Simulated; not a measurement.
# AmO2, PBE +U: a self-consistent calculation at fixed positions

Program: an electronic-structure code (development build), plane waves with its own PAW datasets. The cell is a known structure type with other elements put in, at an estimated volume. It was generated, and needn't be a real material.

## Input

Lengths are in Å, energies in eV and positions fractional. Keys for the starting density, mixing and convergence are left out.

```yaml
crystal:
  lattice:
    - [0.0, 2.7184664, 2.7184664]
    - [2.7184664, 0.0, 2.7184664]
    - [2.7184664, 2.7184664, 0.0]
  atoms:
    - { symbol: Am, position: [0.0, 0.0, 0.0], spin: 5.0 }
    - { symbol: O, position: [0.25, 0.25, 0.25] }
    - { symbol: O, position: [0.75, 0.75, 0.75] }
kpoints:
  mp_grid: { grid: [6, 6, 6], shift: [0.0, 0.0, 0.0] }
magnetization:
  spin_polarized: true
scf:
  occupations: { method: fermi_dirac }
hamiltonian:
  pseudopotentials: { kind: paw }
  xc: pbe
  hubbard:
    projectors: all-electron-ortho-atomic
    sites: [{ species: Am, l: f, u_eff: 6.67 }]
basis:
  ecutwfc: 420
```

## Result

- Free energy: -16751.0876 eV per cell, -5583.6959 eV per atom (its zero depends on the PAW datasets)
- Energy extrapolated to zero smearing: -16751.0643 eV per cell
- Valence electrons: 29
- k-points at the start of the run: 16
- Spin: collinear
- Total spin moment of the cell: about 5.0 μB

Electrons near each atom are the smooth valence density's integral over a sphere (radii in Å: Am 1.40, O 0.95). The spheres may overlap, only waves up to 11 Å⁻¹ are summed, and the values aren't ionic charges. The spin moments are the program's own, from other spheres that don't overlap.

| Atom | Electrons | Spin moment, μB |
|---|---|---|
| Am 1 | 14.42 | 5.25 |
| O 2 | 5.66 | -0.40 |
| O 3 | 5.66 | -0.40 |

Eigenvalues of the Hubbard occupation matrices (spin up; spin down):

- Am 1 5f: 0.11 0.94 0.94 0.94 0.99 0.99 0.99; 0.01 0.01 0.01 0.01 0.01 0.01 0.05

Long-wave Fourier components of the smooth valence density, as the integral over the cell of the density times exp(-iG·r), in electrons:

| h k l | d, Å | Re | Im |
|---|---|---|---|
| 0 0 1 | 3.139 | 9.05 | 0.00 |
| 0 1 0 | 3.139 | 9.05 | 0.00 |
| 1 0 0 | 3.139 | 9.05 | 0.00 |
| 1 1 1 | 3.139 | 9.05 | 0.00 |
| 0 1 1 | 2.719 | -0.78 | 0.00 |
| 1 0 1 | 2.719 | -0.78 | 0.00 |
| 1 1 0 | 2.719 | -0.78 | 0.00 |
| 1 1 2 | 1.922 | 9.91 | 0.00 |
| 1 -1 0 | 1.922 | 9.91 | 0.00 |
| 0 1 -1 | 1.922 | 9.91 | 0.00 |
| 1 0 -1 | 1.922 | 9.91 | 0.00 |
| 1 2 1 | 1.922 | 9.91 | 0.00 |
| 2 1 1 | 1.922 | 9.91 | 0.00 |
| 1 2 2 | 1.639 | 2.79 | 0.00 |

This state isn't known to be the ground state. An open f shell has many self-consistent states, and a run often ends in a higher one.
